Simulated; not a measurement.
# U2Se2O2, r2SCAN: a self-consistent calculation at fixed positions

Program: an electronic-structure code (development build), plane waves with its own PAW datasets. The cell matches entry 1563684 of the Crystallography Open Database, at 1.029 times its volume per atom.

## Input

Lengths are in Å, energies in eV and positions fractional. Keys for the starting density, mixing and convergence are left out.

```yaml
crystal:
  lattice:
    - [3.93085388, 0.0, 0.0]
    - [0.0, 3.93085388, 0.0]
    - [0.0, 0.0, 7.03779933]
  atoms:
    - { symbol: U, position: [0.25, 0.25, 0.18984] }
    - { symbol: U, position: [0.75, 0.75, 0.81016] }
    - { symbol: Se, position: [0.25, 0.25, 0.6327] }
    - { symbol: Se, position: [0.75, 0.75, 0.3673] }
    - { symbol: O, position: [0.75, 0.25, 0.0] }
    - { symbol: O, position: [0.25, 0.75, 0.0] }
kpoints:
  mp_grid: { grid: [5, 5, 3], shift: [0.0, 0.0, 0.5] }
magnetization:
  spin_polarized: false
scf:
  occupations: { method: cold, width: 0.0197 }
hamiltonian:
  pseudopotentials: { kind: paw }
  xc: r2scan
basis:
  ecutwfc: 500
```

## Result

- Free energy: -40300.3496 eV per cell, -6716.7249 eV per atom (its zero depends on the PAW datasets)
- Energy extrapolated to zero smearing: -40300.3496 eV per cell
- Valence electrons: 72
- k-points at the start of the run: 38 (the crystal's symmetry wasn't imposed)
- Spin: not polarised

Electrons near each atom are the smooth valence density's integral over a sphere (radii in Å: U 1.40, Se 1.40, O 0.95). The spheres may overlap, only waves up to 11 Å⁻¹ are summed, and the values aren't ionic charges.

| Atom | Electrons |
|---|---|
| U 1 | 10.78 |
| U 2 | 10.78 |
| Se 3 | 15.14 |
| Se 4 | 15.14 |
| O 5 | 5.74 |
| O 6 | 5.75 |

Long-wave Fourier components of the smooth valence density, as the integral over the cell of the density times exp(-iG·r), in electrons:

| h k l | d, Å | Re | Im |
|---|---|---|---|
| 0 0 1 | 7.038 | -0.05 | 0.00 |
| 0 0 2 | 3.519 | -2.63 | 0.00 |
| 0 1 1 | 3.432 | 5.28 | 0.00 |
| 0 1 -1 | 3.432 | -5.28 | 0.00 |
| 1 0 1 | 3.432 | 5.28 | 0.00 |
| 1 0 -1 | 3.432 | -5.28 | 0.00 |
| 1 1 0 | 2.780 | -21.6 | 0.00 |
| 1 -1 0 | 2.780 | 21.6 | 0.00 |
| 0 1 2 | 2.622 | -25.6 | 0.02 |
| 0 1 -2 | 2.622 | 25.6 | 0.02 |
| 1 0 2 | 2.622 | -25.6 | -0.02 |
| 1 0 -2 | 2.622 | 25.6 | -0.02 |
| 1 1 1 | 2.585 | 18.2 | 0.00 |
| 1 1 -1 | 2.585 | 18.2 | 0.00 |

This state isn't known to be the ground state.
